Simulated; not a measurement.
# Zn2Te2N4H8, a composed functional: a self-consistent calculation at fixed positions

Program: an electronic-structure code (development build), plane waves with its own PAW datasets. The cell is strained, with displaced atoms. It was generated, and needn't be a real material.

## Input

Lengths are in Å, energies in eV and positions fractional. Keys for the starting density, mixing and convergence are left out.

```yaml
crystal:
  lattice:
    - [4.262644, 0.197568, 0.117389]
    - [0.323136, 6.918258, -0.025241]
    - [-0.94366, -0.079404, 7.496054]
  atoms:
    - { symbol: Zn, position: [0.757603, 0.943278, 0.565086] }
    - { symbol: Zn, position: [0.230273, 0.457537, 0.459634] }
    - { symbol: Te, position: [0.784279, 0.333208, 0.641359] }
    - { symbol: Te, position: [0.206556, 0.820096, 0.371296] }
    - { symbol: "N", position: [0.829835, 0.830226, 0.808958] }
    - { symbol: "N", position: [0.137747, 0.338412, 0.189061] }
    - { symbol: H, position: [0.806155, 0.68559, 0.80683] }
    - { symbol: H, position: [0.204909, 0.190429, 0.203456] }
    - { symbol: H, position: [0.039145, 0.859041, 0.879644] }
    - { symbol: H, position: [0.931407, 0.364784, 0.119479] }
    - { symbol: "N", position: [0.601933, 0.902031, 0.927197] }
    - { symbol: "N", position: [0.391373, 0.401297, 0.067046] }
    - { symbol: H, position: [0.596748, 0.043061, 0.912483] }
    - { symbol: H, position: [0.385522, 0.537745, 0.081675] }
    - { symbol: H, position: [0.757713, 0.880894, 0.058546] }
    - { symbol: H, position: [0.242055, 0.385264, 0.945098] }
kpoints:
  mp_grid: { grid: [4, 3, 3], shift: [0.0, 0.0, 0.0] }
magnetization:
  spin_polarized: false
scf:
  occupations: { method: fermi_dirac, width: 0.0164 }
  lower_state_search: "off"
hamiltonian:
  pseudopotentials: { kind: paw }
  xc:
    exchange: { pbe: { weight: 1.0, kappa: 1.018, mu: 0.1635 } }
    correlation: pbe
basis:
  ecutwfc: 420
```

## Result

- Free energy: -22103.8212 eV per cell, -1381.4888 eV per atom (its zero depends on the PAW datasets)
- Energy extrapolated to zero smearing: -22103.8212 eV per cell
- Valence electrons: 84
- k-points at the start of the run: 19
- Spin: not polarised

Electrons near each atom are the smooth valence density's integral over a sphere (radii in Å: Zn 1.40, Te 1.40, N 1.02, H 0.66). The spheres may overlap, only waves up to 11 Å⁻¹ are summed, and the values aren't ionic charges.

| Atom | Electrons |
|---|---|
| Zn 1 | 11.32 |
| Zn 2 | 11.23 |
| Te 3 | 14.17 |
| Te 4 | 14.19 |
| N 5 | 5.55 |
| N 6 | 5.32 |
| H 7 | 0.96 |
| H 8 | 0.91 |
| H 9 | 0.94 |
| H 10 | 1.02 |
| N 11 | 5.42 |
| N 12 | 5.29 |
| H 13 | 1.04 |
| H 14 | 1.11 |
| H 15 | 0.78 |
| H 16 | 0.87 |

Long-wave Fourier components of the smooth valence density, as its integral over the cell times exp(-iG·r), in electrons:

| h k l | d, Å | Re | Im |
|---|---|---|---|
| 0 0 1 | 7.519 | -23.4 | 2.55 |
| 0 1 0 | 6.896 | -1.62 | 1.56 |
| 0 1 -1 | 5.110 | -3.67 | -6.61 |
| 0 1 1 | 5.054 | 5.27 | 3.15 |
| 1 0 0 | 4.231 | 6.25 | 0.59 |
| 1 0 -1 | 3.849 | 22.3 | 2.16 |
| 1 1 0 | 3.762 | 2.73 | 15.8 |
| 0 0 2 | 3.759 | 11.9 | -1.89 |
| 1 0 1 | 3.544 | -38.7 | -0.20 |
| 1 1 -1 | 3.495 | -11.4 | -2.46 |
| 1 -1 0 | 3.468 | -4.60 | 15.3 |
| 0 2 0 | 3.448 | 1.49 | 42.4 |
| 0 1 -2 | 3.316 | 21.8 | -5.88 |
| 0 1 2 | 3.286 | -23.7 | 8.26 |

This state isn't known to be the ground state.
